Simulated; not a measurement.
# Cs2I2Ag2S2, PBE with spin-orbit coupling: a self-consistent calculation at fixed positions

Program: an electronic-structure code (development build), plane waves with its own PAW datasets. The cell is a known structure type with other elements put in, at an estimated volume. It was generated, and needn't be a real material.

## Input

Lengths are in Å, energies in eV and positions fractional. Keys for the starting density, mixing and convergence are left out.

```yaml
crystal:
  lattice:
    - [4.754331, 0.0, 0.0]
    - [2.377166, -7.706155, 0.0]
    - [0.0, 0.0, -7.516881]
  atoms:
    - { symbol: Cs, position: [0.39647, 0.20706, 0.25] }
    - { symbol: Cs, position: [0.60353, 0.79294, 0.75] }
    - { symbol: I, position: [0.29755, 0.4049, 0.75] }
    - { symbol: I, position: [0.70245, 0.5951, 0.25] }
    - { symbol: Ag, position: [0.88317, 0.23366, 0.75] }
    - { symbol: Ag, position: [0.11683, 0.76634, 0.25] }
    - { symbol: S, position: [0.0, 0.0, 0.5] }
    - { symbol: S, position: [0.0, 0.0, 0.0] }
kpoints:
  mp_grid: { grid: [4, 3, 3], shift: [0.0, 0.0, 0.0] }
magnetization:
  noncollinear: true
  spin_orbit: true
scf:
  occupations: { method: fermi_dirac }
hamiltonian:
  pseudopotentials: { kind: paw_fr }
  xc: pbe
basis:
  ecutwfc: 420
```

## Result

- Free energy: -43375.9429 eV per cell, -5421.9929 eV per atom (its zero depends on the PAW datasets)
- Energy extrapolated to zero smearing: -43375.8103 eV per cell
- Valence electrons: 102
- k-points at the start of the run: 14
- Spin: spinor wavefunctions, with every site's spin moment under 0.01 μB

Electrons near each atom are the smooth valence density's integral over a sphere (radii in Å: Cs 1.40, I 1.40, Ag 1.40, S 1.32). The spheres may overlap, only waves up to 11 Å⁻¹ are summed, and the values aren't ionic charges.

| Atom | Electrons |
|---|---|
| Cs 1 | 6.70 |
| Cs 2 | 6.70 |
| I 3 | 15.13 |
| I 4 | 15.13 |
| Ag 5 | 18.00 |
| Ag 6 | 18.00 |
| S 7 | 5.14 |
| S 8 | 5.14 |

Long-wave Fourier components of the smooth valence density, as its integral over the cell times exp(-iG·r), in electrons:

| h k l | d, Å | Re | Im |
|---|---|---|---|
| 0 1 0 | 7.706 | -7.28 | 0.00 |
| 0 1 1 | 5.381 | 36.8 | 0.00 |
| 0 1 -1 | 5.381 | -36.8 | 0.00 |
| 1 1 0 | 4.543 | 15.4 | 0.00 |
| 1 0 0 | 4.543 | 15.4 | 0.00 |
| 1 0 1 | 3.888 | -1.72 | 0.00 |
| 1 0 -1 | 3.888 | 1.72 | 0.00 |
| 1 1 1 | 3.888 | 1.72 | 0.00 |
| 1 1 -1 | 3.888 | -1.72 | 0.00 |
| 0 2 0 | 3.853 | -20.0 | 0.00 |
| 0 0 2 | 3.758 | -54.0 | 0.00 |
| 1 2 0 | 3.489 | 10.9 | 0.00 |
| 1 -1 0 | 3.489 | 10.9 | 0.00 |
| 0 2 1 | 3.429 | -19.3 | 0.00 |

This state isn't known to be the ground state.
